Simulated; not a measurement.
# TiCs2Cl6F, r2SCAN +U: a self-consistent calculation at fixed positions

Program: an electronic-structure code (development build), plane waves with its own PAW datasets. The cell is a crystal's, with a point defect. It was generated, and needn't be a real material.

## Input

Lengths are in Å, energies in eV and positions fractional. Keys for the starting density, mixing and convergence are left out.

```yaml
crystal:
  lattice:
    - [0.224493, 5.285174, 5.367125]
    - [5.53749, 0.123103, 5.468516]
    - [5.551107, 5.400182, 0.109485]
  atoms:
    - { symbol: Ti, position: [0.029071, 0.993372, 0.98142], spin: 1.0 }
    - { symbol: Cs, position: [0.248746, 0.260148, 0.226381], spin: 0.0 }
    - { symbol: Cs, position: [0.764153, 0.717654, 0.781052], spin: 0.0 }
    - { symbol: Cl, position: [0.776097, 0.203799, 0.244194], spin: 0.0 }
    - { symbol: Cl, position: [0.248463, 0.740721, 0.244254], spin: 0.0 }
    - { symbol: Cl, position: [0.207076, 0.779891, 0.754626], spin: 0.0 }
    - { symbol: Cl, position: [0.766782, 0.235177, 0.772811], spin: 0.0 }
    - { symbol: Cl, position: [0.262582, 0.235263, 0.748778], spin: 0.0 }
    - { symbol: Cl, position: [0.760803, 0.801413, 0.20044], spin: 0.0 }
    - { symbol: F, position: [0.538339, 0.513098, 0.533446], spin: 0.0 }
kpoints:
  mp_grid: { grid: [3, 3, 3], shift: [0.0, 0.0, 0.0] }
magnetization:
  spin_polarized: true
scf:
  occupations: { method: methfessel_paxton, width: 0.0194 }
  lower_state_search: "off"
hamiltonian:
  pseudopotentials: { kind: paw }
  xc: r2scan
  hubbard:
    projectors: all-electron-ortho-atomic
    sites: [{ species: Ti, l: d, u_eff: 1.47 }]
total_charge: -1
basis:
  ecutwfc: 500
```

## Result

- Free energy: -21198.2851 eV per cell, -2119.8285 eV per atom (its zero depends on the PAW datasets)
- Energy extrapolated to zero smearing: -21198.2851 eV per cell
- Valence electrons: 80
- k-points at the start of the run: 14
- Spin: collinear, with every site's spin moment under 0.01 μB

Electrons near each atom are the smooth valence density's integral over a sphere (radii in Å: Ti 1.40, Cs 1.40, Cl 1.28, F 0.96). The spheres may overlap, only waves up to 11 Å⁻¹ are summed, and the values aren't ionic charges.

| Atom | Electrons |
|---|---|
| Ti 1 | 10.52 |
| Cs 2 | 6.69 |
| Cs 3 | 6.69 |
| Cl 4 | 6.20 |
| Cl 5 | 6.20 |
| Cl 6 | 6.21 |
| Cl 7 | 6.19 |
| Cl 8 | 6.19 |
| Cl 9 | 6.21 |
| F 10 | 6.62 |

Eigenvalues of the Hubbard occupation matrices (spin up; spin down):

- Ti 1 3d: 0.12 0.13 0.14 0.36 0.40; 0.12 0.13 0.14 0.36 0.40

Long-wave Fourier components of the smooth valence density, as its integral over the cell times exp(-iG·r), in electrons:

| h k l | d, Å | Re | Im |
|---|---|---|---|
| 1 1 1 | 6.360 | 5.99 | 3.24 |
| 0 0 1 | 6.193 | 8.90 | 2.71 |
| 0 1 0 | 6.168 | 7.07 | 0.71 |
| 1 0 0 | 6.018 | 7.07 | -0.01 |
| 0 1 1 | 5.425 | 15.9 | -0.81 |
| 1 1 0 | 5.360 | 15.8 | -0.22 |
| 1 0 1 | 5.277 | 15.2 | -0.04 |
| 1 2 1 | 3.889 | 13.8 | -2.40 |
| 1 1 2 | 3.869 | 12.4 | -2.65 |
| 2 1 1 | 3.761 | 11.8 | -3.21 |
| 0 1 -1 | 3.760 | 14.2 | 2.48 |
| 1 0 -1 | 3.741 | 14.0 | -1.07 |
| 1 -1 0 | 3.701 | 14.1 | -2.20 |
| 1 2 2 | 3.337 | 4.33 | 4.94 |

This state isn't known to be the ground state.
